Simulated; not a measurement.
# Lu2Co4, PBEsol with spin-orbit coupling: a self-consistent calculation at fixed positions

Program: an electronic-structure code (development build), plane waves with its own PAW datasets. The cell is strained, with displaced atoms. It was generated, and needn't be a real material.

## Input

Lengths are in Å, energies in eV and positions fractional. Keys for the starting density, mixing and convergence are left out.

```yaml
crystal:
  lattice:
    - [-0.002219, 3.482581, 3.484335]
    - [3.487008, -0.002785, 3.484901]
    - [3.485815, 3.481953, -0.001592]
  atoms:
    - { symbol: Lu, position: [0.020651, 0.011259, 0.96504] }
    - { symbol: Lu, position: [0.253771, 0.240547, 0.256674] }
    - { symbol: Co, position: [0.64231, 0.617192, 0.597655] }
    - { symbol: Co, position: [0.135952, 0.609686, 0.619678] }
    - { symbol: Co, position: [0.635333, 0.579548, 0.153939] }
    - { symbol: Co, position: [0.607365, 0.090907, 0.658843] }
kpoints:
  mp_grid: { grid: [5, 5, 5], shift: [0.0, 0.5, 0.0] }
magnetization:
  noncollinear: true
  spin_orbit: true
scf:
  occupations: { method: fermi_dirac }
hamiltonian:
  pseudopotentials: { kind: paw_fr }
  xc: pbesol
basis:
  ecutwfc: 420
```

## Result

- Free energy: -49630.9312 eV per cell, -8271.8219 eV per atom (its zero depends on the PAW datasets)
- Energy extrapolated to zero smearing: -49630.7994 eV per cell
- Valence electrons: 118
- k-points at the start of the run: 63
- Spin: spinor wavefunctions, with every site's spin moment under 0.01 μB

Electrons near each atom are the smooth valence density's integral over a sphere (radii in Å: Lu 1.40, Co 1.39). The spheres may overlap, only waves up to 11 Å⁻¹ are summed, and the values aren't ionic charges.

| Atom | Electrons |
|---|---|
| Lu 1 | 23.17 |
| Lu 2 | 23.11 |
| Co 3 | 17.01 |
| Co 4 | 17.02 |
| Co 5 | 17.01 |
| Co 6 | 17.02 |

Long-wave Fourier components of the smooth valence density, as the integral over the cell of the density times exp(-iG·r), in electrons:

| h k l | d, Å | Re | Im |
|---|---|---|---|
| 0 1 0 | 4.027 | -1.10 | -3.50 |
| 1 0 0 | 4.026 | -0.88 | -2.46 |
| 0 0 1 | 4.025 | -3.15 | 2.70 |
| 1 1 1 | 4.022 | 0.86 | -0.91 |
| 0 1 1 | 3.487 | 3.10 | 2.82 |
| 1 1 0 | 3.485 | -2.92 | -4.75 |
| 1 0 1 | 3.484 | 3.24 | 2.58 |
| 1 -1 0 | 2.466 | 29.4 | -4.75 |
| 1 0 -1 | 2.466 | 28.3 | -4.59 |
| 1 2 1 | 2.465 | 30.0 | -0.06 |
| 0 1 -1 | 2.465 | 31.5 | -13.2 |
| 1 1 2 | 2.463 | 30.1 | 1.23 |
| 2 1 1 | 2.463 | 29.7 | 0.13 |
| 1 -1 -1 | 2.103 | 26.9 | 24.2 |

A later search on this cell and these settings reached a state 11 meV per atom lower, so the state above isn't the ground state.
